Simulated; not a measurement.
# RhNb, PBE: a self-consistent calculation at fixed positions

Program: an electronic-structure code (development build), plane waves with its own PAW datasets. The cell is a known structure type with other elements put in, at an estimated volume. It was generated, and needn't be a real material.

## Input

Lengths are in Å, energies in eV and positions fractional. Keys for the starting density, mixing and convergence are left out.

```yaml
crystal:
  lattice:
    - [2.874082, 0.0, 0.0]
    - [0.0, 2.874082, 0.0]
    - [0.0, 0.0, 3.758576]
  atoms:
    - { symbol: Rh, position: [0.0, 0.0, 0.0] }
    - { symbol: Nb, position: [0.5, 0.5, 0.5] }
kpoints:
  mp_grid: { grid: [6, 6, 5], shift: [0.5, 0.5, 0.0] }
magnetization:
  spin_polarized: false
scf:
  occupations: { method: gaussian, width: 0.1343 }
  lower_state_search: "off"
hamiltonian:
  pseudopotentials: { kind: paw }
  xc: pbe
basis:
  ecutwfc: 420
```

## Result

- Free energy: -10956.0158 eV per cell, -5478.0079 eV per atom (its zero depends on the PAW datasets)
- Energy extrapolated to zero smearing: -10956.0089 eV per cell
- Valence electrons: 30
- k-points at the start of the run: 18
- Spin: not polarised

Electrons near each atom are the smooth valence density's integral over a sphere (radii in Å: Rh 1.40, Nb 1.40). The spheres may overlap, only waves up to 11 Å⁻¹ are summed, and the values aren't ionic charges.

| Atom | Electrons |
|---|---|
| Rh 1 | 16.50 |
| Nb 2 | 11.50 |

Long-wave Fourier components of the smooth valence density, as its integral over the cell times exp(-iG·r), in electrons:

| h k l | d, Å | Re | Im |
|---|---|---|---|
| 0 0 1 | 3.759 | 4.14 | 0.00 |
| 0 1 0 | 2.874 | 3.87 | 0.00 |
| 1 0 0 | 2.874 | 3.87 | 0.00 |
| 0 1 1 | 2.283 | 12.7 | 0.00 |
| 0 1 -1 | 2.283 | 12.7 | 0.00 |
| 1 0 1 | 2.283 | 12.7 | 0.00 |
| 1 0 -1 | 2.283 | 12.7 | 0.00 |
| 1 1 0 | 2.032 | 10.5 | 0.00 |
| 1 -1 0 | 2.032 | 10.5 | 0.00 |
| 0 0 2 | 1.879 | 9.29 | 0.00 |
| 1 1 1 | 1.788 | 2.57 | 0.00 |
| 1 1 -1 | 1.788 | 2.57 | 0.00 |
| 1 -1 1 | 1.788 | 2.57 | 0.00 |
| 1 -1 -1 | 1.788 | 2.57 | 0.00 |

This state isn't known to be the ground state.
